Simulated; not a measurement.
# F6CoSn, RPBE: a self-consistent calculation at fixed positions

Program: an electronic-structure code (development build), plane waves with its own PAW datasets. The cell is strained, with displaced atoms. It was generated, and needn't be a real material.

## Input

Lengths are in Å, energies in eV and positions fractional. Keys for the starting density, mixing and convergence are left out.

```yaml
crystal:
  lattice:
    - [5.089741, 0.101428, -0.062059]
    - [-2.457031, 4.637038, 0.089016]
    - [-0.11387, -3.065489, 4.719183]
  atoms:
    - { symbol: F, position: [0.408697, 0.204208, 0.234043] }
    - { symbol: F, position: [0.022444, 0.447255, 0.252358] }
    - { symbol: F, position: [0.808188, 0.821717, 0.250779] }
    - { symbol: F, position: [0.594786, 0.791067, 0.786733] }
    - { symbol: F, position: [0.979206, 0.566623, 0.749268] }
    - { symbol: F, position: [0.200739, 0.201633, 0.76368] }
    - { symbol: Co, position: [0.499612, 0.028503, 0.504972] }
    - { symbol: Sn, position: [0.00498, 0.002268, 0.00101] }
kpoints:
  mp_grid: { grid: [4, 5, 4], shift: [0.0, 0.0, 0.0] }
magnetization:
  spin_polarized: false
scf:
  occupations: { method: fermi_dirac }
  lower_state_search: "off"
hamiltonian:
  pseudopotentials: { kind: paw }
  xc: rpbe
basis:
  ecutwfc: 420
```

## Result

- Free energy: -16023.3127 eV per cell, -2002.9141 eV per atom (its zero depends on the PAW datasets)
- Energy extrapolated to zero smearing: -16023.1510 eV per cell
- Valence electrons: 73
- k-points at the start of the run: 42
- Spin: not polarised

Electrons near each atom are the smooth valence density's integral over a sphere (radii in Å: F 0.96, Co 1.39, Sn 1.40). The spheres may overlap, only waves up to 11 Å⁻¹ are summed, and the values aren't ionic charges.

| Atom | Electrons |
|---|---|
| F 1 | 6.74 |
| F 2 | 6.66 |
| F 3 | 6.66 |
| F 4 | 6.74 |
| F 5 | 6.69 |
| F 6 | 6.66 |
| Co 7 | 15.48 |
| Sn 8 | 12.87 |

Long-wave Fourier components of the smooth valence density, as the integral over the cell of the density times exp(-iG·r), in electrons:

| h k l | d, Å | Re | Im |
|---|---|---|---|
| 0 0 1 | 4.756 | -1.44 | 0.21 |
| 0 1 -1 | 4.417 | 1.81 | 3.17 |
| 1 0 0 | 4.319 | 2.11 | -0.39 |
| 1 -1 0 | 4.243 | 1.59 | -2.64 |
| 0 1 0 | 3.962 | 19.5 | -2.35 |
| 1 0 -1 | 3.849 | 18.2 | 0.33 |
| 1 -1 1 | 3.689 | 18.8 | 3.00 |
| 1 -1 -1 | 2.816 | 24.7 | 2.66 |
| 0 1 -2 | 2.803 | 25.2 | -1.75 |
| 1 0 1 | 2.793 | 20.8 | -0.80 |
| 1 1 -1 | 2.709 | 6.62 | -2.26 |
| 1 -2 1 | 2.616 | 3.30 | 2.23 |
| 2 -1 0 | 2.543 | 5.48 | 1.84 |
| 0 1 1 | 2.465 | -7.38 | 1.74 |

This state isn't known to be the ground state. Spin polarisation was switched off, and a magnetic state may lie much lower.
